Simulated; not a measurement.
# Co4B2, r2SCAN: a self-consistent calculation at fixed positions

Program: an electronic-structure code (development build), plane waves with its own PAW datasets. The cell is strained, with displaced atoms. It was generated, and needn't be a real material.

## Input

Lengths are in Å, energies in eV and positions fractional. Keys for the starting density, mixing and convergence are left out.

```yaml
crystal:
  lattice:
    - [-2.712332, 2.693645, 2.060653]
    - [2.724831, -2.6488, 2.022207]
    - [2.672156, 2.608624, -2.00735]
  atoms:
    - { symbol: Co, position: [0.598417, 0.0693, 0.78029] }
    - { symbol: Co, position: [0.192045, 0.375269, 0.515242] }
    - { symbol: Co, position: [0.314705, 0.798746, 0.209469] }
    - { symbol: Co, position: [0.833083, 0.662521, 0.523863] }
    - { symbol: B, position: [0.275376, 0.266334, 0.002504] }
    - { symbol: B, position: [0.778325, 0.800515, 0.980607] }
kpoints:
  mp_grid: { grid: [6, 6, 5], shift: [0.5, 0.5, 0.5] }
magnetization:
  spin_polarized: false
scf:
  occupations: { method: fermi_dirac }
  lower_state_search: "off"
hamiltonian:
  pseudopotentials: { kind: paw }
  xc: r2scan
basis:
  ecutwfc: 500
```

## Result

- Free energy: -20837.2491 eV per cell, -3472.8748 eV per atom (its zero depends on the PAW datasets)
- Energy extrapolated to zero smearing: -20837.0873 eV per cell
- Valence electrons: 74
- k-points at the start of the run: 90
- Spin: not polarised

Electrons near each atom are the smooth valence density's integral over a sphere (radii in Å: Co 1.39, B 1.15). The spheres may overlap, only waves up to 11 Å⁻¹ are summed, and the values aren't ionic charges.

| Atom | Electrons |
|---|---|
| Co 1 | 17.29 |
| Co 2 | 17.15 |
| Co 3 | 17.04 |
| Co 4 | 17.12 |
| B 5 | 2.85 |
| B 6 | 3.00 |

Long-wave Fourier components of the smooth valence density, as the integral over the cell of the density times exp(-iG·r), in electrons:

| h k l | d, Å | Re | Im |
|---|---|---|---|
| 1 -1 0 | 3.811 | -11.7 | 4.62 |
| 0 0 1 | 3.753 | -17.9 | 3.83 |
| 1 0 0 | 3.268 | -4.67 | -5.35 |
| 0 1 0 | 3.265 | 0.02 | 8.91 |
| 1 0 -1 | 3.246 | 5.47 | 3.38 |
| 0 1 -1 | 3.202 | 3.07 | -5.80 |
| 1 -1 -1 | 2.698 | -13.0 | -1.11 |
| 1 -1 1 | 2.651 | -13.9 | 1.75 |
| 2 -1 -1 | 2.085 | -32.5 | -2.92 |
| 2 -1 0 | 2.080 | 31.3 | 0.75 |
| 1 -2 0 | 2.078 | -30.4 | 4.20 |
| 0 1 1 | 2.076 | 27.1 | 4.69 |
| 1 0 1 | 2.066 | -25.6 | -3.47 |
| 1 -2 1 | 2.050 | 28.6 | -4.63 |

This state isn't known to be the ground state. Spin polarisation was switched off, and a magnetic state may lie much lower.
